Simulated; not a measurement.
# Sr2B2Au2S4, PBE: a self-consistent calculation at fixed positions

Program: an electronic-structure code (development build), plane waves with its own PAW datasets. The cell is a known structure type with other elements put in, then strained and with its atoms displaced. It was generated, and needn't be a real material.

## Input

Lengths are in Å, energies in eV and positions fractional. Keys for the starting density, mixing and convergence are left out.

```yaml
crystal:
  lattice:
    - [3.907544, 0.006773, 0.027278]
    - [0.006773, 3.890619, 0.008033]
    - [0.092381, 0.027205, 13.041412]
  atoms:
    - { symbol: Sr, position: [0.265602, 0.252068, 0.112644] }
    - { symbol: Sr, position: [0.750855, 0.788946, 0.869997] }
    - { symbol: B, position: [0.686389, 0.245072, 0.978426] }
    - { symbol: B, position: [0.349453, 0.717835, 0.000442] }
    - { symbol: Au, position: [0.25154, 0.209265, 0.623635] }
    - { symbol: Au, position: [0.753243, 0.751241, 0.347178] }
    - { symbol: S, position: [0.23156, 0.307258, 0.350953] }
    - { symbol: S, position: [0.633914, 0.744291, 0.620084] }
    - { symbol: S, position: [0.254646, 0.163779, 0.789864] }
    - { symbol: S, position: [0.812197, 0.812466, 0.194666] }
kpoints:
  mp_grid: { grid: [5, 5, 2], shift: [0.5, 0.0, 0.0] }
magnetization:
  spin_polarized: false
scf:
  occupations: { method: fermi_dirac }
  lower_state_search: "off"
hamiltonian:
  pseudopotentials: { kind: paw }
  xc: pbe
basis:
  ecutwfc: 420
```

## Result

- Free energy: -37299.8648 eV per cell, -3729.9865 eV per atom (its zero depends on the PAW datasets)
- Energy extrapolated to zero smearing: -37299.7666 eV per cell
- Valence electrons: 88
- k-points at the start of the run: 26
- Spin: not polarised

Electrons near each atom are the smooth valence density's integral over a sphere (radii in Å: Sr 1.40, B 1.15, Au 1.40, S 1.32). The spheres may overlap, only waves up to 11 Å⁻¹ are summed, and the values aren't ionic charges.

| Atom | Electrons |
|---|---|
| Sr 1 | 8.38 |
| Sr 2 | 8.46 |
| B 3 | 2.45 |
| B 4 | 2.44 |
| Au 5 | 17.92 |
| Au 6 | 18.02 |
| S 7 | 5.12 |
| S 8 | 5.21 |
| S 9 | 5.53 |
| S 10 | 5.82 |

Long-wave Fourier components of the smooth valence density, as its integral over the cell times exp(-iG·r), in electrons:

| h k l | d, Å | Re | Im |
|---|---|---|---|
| 0 0 1 | 13.040 | -8.51 | -1.57 |
| 0 0 2 | 6.520 | -9.29 | -1.31 |
| 0 0 3 | 4.347 | 19.9 | 7.18 |
| 1 0 0 | 3.907 | -2.90 | -0.99 |
| 0 1 0 | 3.891 | 6.68 | 0.72 |
| 1 0 1 | 3.757 | 14.1 | -1.22 |
| 0 1 1 | 3.732 | 13.5 | 5.60 |
| 1 0 -1 | 3.728 | -14.6 | 5.42 |
| 0 1 -1 | 3.724 | -13.8 | -4.06 |
| 1 0 2 | 3.373 | -29.8 | -1.71 |
| 0 1 2 | 3.347 | -27.4 | -7.15 |
| 0 1 -2 | 3.335 | 22.7 | -1.82 |
| 1 0 -2 | 3.331 | 24.1 | -6.34 |
| 0 0 4 | 3.260 | -32.2 | -11.5 |

This state isn't known to be the ground state.
